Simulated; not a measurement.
# Ba2Ga6NaS, PBE: a self-consistent calculation at fixed positions

Program: an electronic-structure code (development build), plane waves with its own PAW datasets. The cell is a known structure type with other elements put in, then strained and with its atoms displaced. It was generated, and needn't be a real material.

## Input

Lengths are in Å, energies in eV and positions fractional. Keys for the starting density, mixing and convergence are left out.

```yaml
crystal:
  lattice:
    - [-0.101537, 4.479435, 4.702924]
    - [4.545597, 0.043601, 4.557786]
    - [4.556304, 4.345005, 0.032894]
  atoms:
    - { symbol: Ba, position: [0.278972, 0.225316, 0.290308] }
    - { symbol: Ba, position: [0.767365, 0.75983, 0.742141] }
    - { symbol: Ga, position: [0.768859, 0.201439, 0.245935] }
    - { symbol: Ga, position: [0.202501, 0.783832, 0.223877] }
    - { symbol: Ga, position: [0.187019, 0.804432, 0.790641] }
    - { symbol: Ga, position: [0.7647, 0.216815, 0.768867] }
    - { symbol: Ga, position: [0.172999, 0.253878, 0.772971] }
    - { symbol: Ga, position: [0.732162, 0.789084, 0.267882] }
    - { symbol: Na, position: [0.437875, 0.524852, 0.523568] }
    - { symbol: S, position: [0.016374, 0.999844, 0.984216] }
kpoints:
  mp_grid: { grid: [4, 4, 4], shift: [0.0, 0.5, 0.5] }
magnetization:
  spin_polarized: false
scf:
  occupations: { method: fermi_dirac }
  lower_state_search: "off"
hamiltonian:
  pseudopotentials: { kind: paw }
  xc: pbe
basis:
  ecutwfc: 420
```

## Result

- Free energy: -36974.1258 eV per cell, -3697.4126 eV per atom (its zero depends on the PAW datasets)
- Energy extrapolated to zero smearing: -36974.0571 eV per cell
- Valence electrons: 113
- k-points at the start of the run: 32
- Spin: not polarised

Electrons near each atom are the smooth valence density's integral over a sphere (radii in Å: Ba 1.40, Ga 1.40, Na 1.40, S 1.32). The spheres may overlap, only waves up to 11 Å⁻¹ are summed, and the values aren't ionic charges.

| Atom | Electrons |
|---|---|
| Ba 1 | 7.58 |
| Ba 2 | 7.57 |
| Ga 3 | 12.36 |
| Ga 4 | 12.84 |
| Ga 5 | 13.06 |
| Ga 6 | 12.43 |
| Ga 7 | 12.77 |
| Ga 8 | 12.20 |
| Na 9 | 8.85 |
| S 10 | 7.39 |

Long-wave Fourier components of the smooth valence density, as its integral over the cell times exp(-iG·r), in electrons:

| h k l | d, Å | Re | Im |
|---|---|---|---|
| 1 0 0 | 5.380 | 10.8 | -1.00 |
| 1 1 1 | 5.224 | 11.4 | -0.35 |
| 0 0 1 | 5.167 | 1.24 | 1.52 |
| 0 1 0 | 5.156 | 12.4 | 0.85 |
| 1 1 0 | 4.610 | 22.2 | 4.02 |
| 0 1 1 | 4.600 | 22.7 | -3.84 |
| 1 0 1 | 4.387 | 22.3 | 6.18 |
| 1 0 -1 | 3.296 | 1.71 | -8.02 |
| 2 1 1 | 3.242 | 1.51 | -6.66 |
| 1 2 1 | 3.218 | 2.43 | 2.60 |
| 1 -1 0 | 3.206 | 0.37 | 5.44 |
| 1 1 2 | 3.144 | -0.95 | -4.69 |
| 0 1 -1 | 3.118 | -1.22 | 3.03 |
| 2 1 0 | 2.822 | -4.10 | -6.40 |

This state isn't known to be the ground state.
